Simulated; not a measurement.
# Cr3As3O8, r2SCAN: a self-consistent calculation at fixed positions

Program: an electronic-structure code (development build), plane waves with its own PAW datasets. The cell is a crystal's, with a point defect. It was generated, and needn't be a real material.

## Input

Lengths are in Å, energies in eV and positions fractional. Keys for the starting density, mixing and convergence are left out.

```yaml
crystal:
  lattice:
    - [2.604558, 4.554476, 0.147651]
    - [-2.61434, 4.560123, 0.059828]
    - [0.113234, -2.888199, 6.846904]
  atoms:
    - { symbol: Cr, position: [0.000221, 0.982359, 0.989293], spin: 3.0 }
    - { symbol: As, position: [0.504896, 0.527098, 0.512475] }
    - { symbol: Cr, position: [0.21608, 0.223969, 0.65075], spin: -3.0 }
    - { symbol: Cr, position: [0.780068, 0.78219, 0.333865], spin: -3.0 }
    - { symbol: O, position: [0.016751, 0.498505, 0.019837] }
    - { symbol: O, position: [0.522674, 0.990687, 0.996204] }
    - { symbol: As, position: [0.362405, 0.379245, 0.107041] }
    - { symbol: As, position: [0.627309, 0.642818, 0.894571] }
    - { symbol: O, position: [0.743031, 0.179231, 0.658662] }
    - { symbol: O, position: [0.738614, 0.757826, 0.676724] }
    - { symbol: O, position: [0.211191, 0.720278, 0.666632] }
    - { symbol: O, position: [0.269685, 0.780736, 0.337669] }
    - { symbol: O, position: [0.791258, 0.267416, 0.334077] }
    - { symbol: O, position: [0.274979, 0.249442, 0.344425] }
kpoints:
  mp_grid: { grid: [4, 4, 3], shift: [0.0, 0.5, 0.0] }
magnetization:
  spin_polarized: true
scf:
  occupations: { method: gaussian, width: 0.2089 }
hamiltonian:
  pseudopotentials: { kind: paw }
  xc: r2scan
basis:
  ecutwfc: 500
```

## Result

- Free energy: -29274.4720 eV per cell, -2091.0337 eV per atom (its zero depends on the PAW datasets)
- Energy extrapolated to zero smearing: -29274.4110 eV per cell
- Valence electrons: 135
- k-points at the start of the run: 24
- Spin: collinear
- Total spin moment of the cell: about -3.5 μB

Electrons near each atom are the smooth valence density's integral over a sphere (radii in Å: Cr 1.40, As 1.40, O 0.95). The spheres may overlap, only waves up to 11 Å⁻¹ are summed, and the values aren't ionic charges. The spin moments are the program's own, from other spheres that don't overlap.

| Atom | Electrons | Spin moment, μB |
|---|---|---|
| Cr 1 | 12.70 | 3.95 |
| As 2 | 15.03 | 0.01 |
| Cr 3 | 12.58 | -3.69 |
| Cr 4 | 12.56 | -3.75 |
| O 5 | 6.06 | -0.01 |
| O 6 | 6.09 | -0.01 |
| As 7 | 15.64 | 0.00 |
| As 8 | 15.47 | 0.00 |
| O 9 | 5.54 | 0.15 |
| O 10 | 5.59 | 0.01 |
| O 11 | 5.67 | 0.02 |
| O 12 | 5.68 | 0.01 |
| O 13 | 5.60 | 0.07 |
| O 14 | 5.54 | 0.12 |

Long-wave Fourier components of the smooth valence density, as its integral over the cell times exp(-iG·r), in electrons:

| h k l | d, Å | Re | Im |
|---|---|---|---|
| 0 0 1 | 6.908 | 0.34 | 0.87 |
| 1 0 0 | 4.464 | -11.9 | 0.16 |
| 0 1 0 | 4.423 | -10.7 | 4.81 |
| 1 1 -1 | 4.407 | -21.5 | 2.40 |
| 1 1 0 | 4.239 | -1.29 | 1.85 |
| 0 1 -1 | 4.163 | 8.95 | 0.10 |
| 1 0 -1 | 4.069 | 9.11 | 1.25 |
| 1 0 1 | 3.495 | 5.20 | 0.31 |
| 0 0 2 | 3.454 | 13.1 | -1.46 |
| 0 1 1 | 3.401 | 3.79 | 3.43 |
| 1 1 -2 | 3.347 | -4.73 | -2.01 |
| 1 1 1 | 3.135 | 8.18 | 4.34 |
| 0 1 -2 | 3.069 | 17.7 | -4.20 |
| 1 0 -2 | 2.981 | 17.3 | -2.03 |

This state isn't known to be the ground state.
